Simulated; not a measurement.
# Cu2NiSnS4, r2SCAN: a self-consistent calculation at fixed positions

Program: an electronic-structure code (development build), plane waves with its own PAW datasets. The cell is a known structure type with other elements put in, at an estimated volume. It was generated, and needn't be a real material.

## Input

Lengths are in Å, energies in eV and positions fractional. Keys for the starting density, mixing and convergence are left out.

```yaml
crystal:
  lattice:
    - [0.0, 5.39260688, 0.0]
    - [5.39260688, 0.0, 0.0]
    - [2.69630344, 2.69630344, -5.30701061]
  atoms:
    - { symbol: Cu, position: [0.75, 0.25, 0.5] }
    - { symbol: Cu, position: [0.25, 0.75, 0.5] }
    - { symbol: Ni, position: [0.0, 0.0, 0.0] }
    - { symbol: Sn, position: [0.5, 0.5, 0.0] }
    - { symbol: S, position: [0.62593, 0.62593, 0.25976] }
    - { symbol: S, position: [0.37407, 0.88569, 0.74024] }
    - { symbol: S, position: [0.11431, 0.11431, 0.25976] }
    - { symbol: S, position: [0.88569, 0.37407, 0.74024] }
kpoints:
  mp_grid: { grid: [4, 4, 4], shift: [0.0, 0.0, 0.5] }
magnetization:
  spin_polarized: false
scf:
  occupations: { method: fermi_dirac, width: 0.0106 }
  lower_state_search: "off"
hamiltonian:
  pseudopotentials: { kind: paw }
  xc: r2scan
basis:
  ecutwfc: 500
```

## Result

- Free energy: -28772.5277 eV per cell, -3596.5660 eV per atom (its zero depends on the PAW datasets)
- Energy extrapolated to zero smearing: -28772.5261 eV per cell
- Valence electrons: 94
- k-points at the start of the run: 11
- Spin: not polarised

Electrons near each atom are the smooth valence density's integral over a sphere (radii in Å: Cu 1.40, Ni 1.38, Sn 1.40, S 1.32). The spheres may overlap, only waves up to 11 Å⁻¹ are summed, and the values aren't ionic charges.

| Atom | Electrons |
|---|---|
| Cu 1 | 18.76 |
| Cu 2 | 18.76 |
| Ni 3 | 17.63 |
| Sn 4 | 12.45 |
| S 5 | 5.48 |
| S 6 | 5.48 |
| S 7 | 5.48 |
| S 8 | 5.48 |

Long-wave Fourier components of the smooth valence density, as its integral over the cell times exp(-iG·r), in electrons:

| h k l | d, Å | Re | Im |
|---|---|---|---|
| 0 0 1 | 5.307 | -8.07 | 0.00 |
| 0 1 0 | 4.808 | 5.55 | 0.00 |
| 0 1 1 | 4.808 | 5.55 | 0.00 |
| 1 0 0 | 4.808 | 5.55 | 0.00 |
| 1 0 1 | 4.808 | 5.55 | 0.00 |
| 1 1 1 | 3.813 | -7.37 | 0.00 |
| 1 -1 0 | 3.813 | -7.37 | 0.00 |
| 1 1 0 | 3.097 | 51.6 | -11.0 |
| 1 1 2 | 3.097 | 51.6 | 11.0 |
| 1 -1 1 | 3.097 | 51.6 | -11.0 |
| 1 -1 -1 | 3.097 | 51.6 | 11.0 |
| 0 1 2 | 2.958 | 5.29 | 0.00 |
| 0 1 -1 | 2.958 | 5.29 | 0.00 |
| 1 0 2 | 2.958 | 5.29 | 0.00 |

This state isn't known to be the ground state.
